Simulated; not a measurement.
# SmPd3, r2SCAN: a self-consistent calculation at fixed positions

Program: an electronic-structure code (development build), plane waves with its own PAW datasets. The cell is a known structure type with other elements put in, at an estimated volume. It was generated, and needn't be a real material.

## Input

Lengths are in Å, energies in eV and positions fractional. Keys for the starting density, mixing and convergence are left out.

```yaml
crystal:
  lattice:
    - [4.034293, 0.0, 0.0]
    - [0.0, 4.034293, 0.0]
    - [0.0, 0.0, 4.034293]
  atoms:
    - { symbol: Sm, position: [0.0, 0.0, 0.0] }
    - { symbol: Pd, position: [0.0, 0.5, 0.5] }
    - { symbol: Pd, position: [0.5, 0.0, 0.5] }
    - { symbol: Pd, position: [0.5, 0.5, 0.0] }
kpoints:
  mp_grid: { grid: [5, 5, 5], shift: [0.0, 0.0, 0.0] }
magnetization:
  spin_polarized: false
scf:
  occupations: { method: gaussian, width: 0.2134 }
  lower_state_search: standard
hamiltonian:
  pseudopotentials: { kind: paw }
  xc: r2scan
basis:
  ecutwfc: 500
```

## Result

- Free energy: -29213.2085 eV per cell, -7303.3021 eV per atom (its zero depends on the PAW datasets)
- Energy extrapolated to zero smearing: -29213.1143 eV per cell
- Valence electrons: 70
- k-points at the start of the run: 63 (the crystal's symmetry wasn't imposed)
- Spin: not polarised

Electrons near each atom are the smooth valence density's integral over a sphere (radii in Å: Sm 1.40, Pd 1.40). The spheres may overlap, only waves up to 11 Å⁻¹ are summed, and the values aren't ionic charges.

| Atom | Electrons |
|---|---|
| Sm 1 | 13.97 |
| Pd 2 | 17.48 |
| Pd 3 | 17.48 |
| Pd 4 | 17.48 |

Long-wave Fourier components of the smooth valence density, as its integral over the cell times exp(-iG·r), in electrons:

| h k l | d, Å | Re | Im |
|---|---|---|---|
| 0 0 1 | 4.034 | -3.08 | 0.00 |
| 0 1 0 | 4.034 | -3.08 | 0.00 |
| 1 0 0 | 4.034 | -3.08 | 0.00 |
| 0 1 1 | 2.853 | -2.99 | 0.00 |
| 0 1 -1 | 2.853 | -3.00 | 0.00 |
| 1 0 1 | 2.853 | -2.99 | 0.00 |
| 1 0 -1 | 2.853 | -3.00 | 0.00 |
| 1 1 0 | 2.853 | -2.99 | 0.00 |
| 1 -1 0 | 2.853 | -3.00 | 0.00 |
| 1 1 1 | 2.329 | 33.7 | 0.00 |
| 1 1 -1 | 2.329 | 33.7 | 0.00 |
| 1 -1 1 | 2.329 | 33.7 | 0.00 |
| 1 -1 -1 | 2.329 | 33.7 | 0.00 |
| 0 0 2 | 2.017 | 27.6 | 0.00 |

This state isn't known to be the ground state.
